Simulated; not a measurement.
# C3OH5F, a composed functional: a self-consistent calculation at fixed positions

Program: an electronic-structure code (development build), plane waves with its own PAW datasets. The system is an isolated atom, molecule or cluster in a periodic box.

## Input

Lengths are in Å, energies in eV and positions fractional. Keys for the starting density, mixing and convergence are left out.

```yaml
crystal:
  lattice:
    - [12.448016, 0.0, 0.0]
    - [0.0, 12.92765, 0.0]
    - [0.0, 0.0, 12.101124]
  atoms:
    - { symbol: C, position: [0.541252565, 0.562471037, 0.463740083] }
    - { symbol: C, position: [0.455197266, 0.505606697, 0.423318827] }
    - { symbol: C, position: [0.455489212, 0.390629888, 0.445832153] }
    - { symbol: O, position: [0.628344503, 0.517522712, 0.523467662] }
    - { symbol: H, position: [0.540802825, 0.642133446, 0.449792292] }
    - { symbol: H, position: [0.389905502, 0.547025786, 0.390134735] }
    - { symbol: H, position: [0.49401103, 0.357866554, 0.382309427] }
    - { symbol: H, position: [0.371655497, 0.365344558, 0.459955394] }
    - { symbol: H, position: [0.500634639, 0.373745264, 0.517020515] }
    - { symbol: F, position: [0.611834747, 0.521791999, 0.617690573] }
kpoints:
  mp_grid: { grid: [1, 1, 1], shift: [0.0, 0.0, 0.0] }
magnetization:
  spin_polarized: false
scf:
  occupations: { method: methfessel_paxton, width: 0.045 }
  lower_state_search: "off"
hamiltonian:
  pseudopotentials: { kind: paw }
  xc: { exchange: { rpbe: 0.64, b88: 0.36 }, correlation: lda }
basis:
  ecutwfc: 420
```

## Result

- Free energy: -2244.3331 eV per cell, -224.4333 eV per atom (its zero depends on the PAW datasets)
- Energy extrapolated to zero smearing: -2244.3331 eV per cell
- Valence electrons: 30
- k-points at the start of the run: 1
- Spin: not polarised

Electrons near each atom are the smooth valence density's integral over a sphere (radii in Å: C 1.06, O 0.95, H 0.66, F 0.96). The spheres may overlap, only waves up to 11 Å⁻¹ are summed, and the values aren't ionic charges.

| Atom | Electrons |
|---|---|
| C 1 | 4.69 |
| C 2 | 4.55 |
| C 3 | 4.78 |
| O 4 | 6.55 |
| H 5 | 0.95 |
| H 6 | 0.93 |
| H 7 | 1.01 |
| H 8 | 0.87 |
| H 9 | 0.94 |
| F 10 | 7.31 |

Long-wave Fourier components of the smooth valence density, as its integral over the cell times exp(-iG·r), in electrons:

| h k l | d, Å | Re | Im |
|---|---|---|---|
| 0 1 0 | 12.928 | -26.7 | -0.40 |
| 1 0 0 | 12.448 | -24.8 | 6.54 |
| 0 0 1 | 12.101 | -26.0 | -0.09 |
| 1 1 0 | 8.967 | 19.2 | -6.10 |
| 1 -1 0 | 8.967 | 24.4 | -7.35 |
| 0 1 1 | 8.835 | 21.7 | -0.25 |
| 0 1 -1 | 8.835 | 24.4 | 1.11 |
| 1 0 1 | 8.677 | 16.8 | -4.51 |
| 1 0 -1 | 8.677 | 26.1 | -6.55 |
| 1 1 1 | 7.205 | -11.0 | 4.74 |
| 1 1 -1 | 7.205 | -22.1 | 5.48 |
| 1 -1 1 | 7.205 | -17.9 | 6.09 |
| 1 -1 -1 | 7.205 | -24.5 | 6.51 |
| 0 2 0 | 6.464 | 18.8 | -0.96 |

This state isn't known to be the ground state.
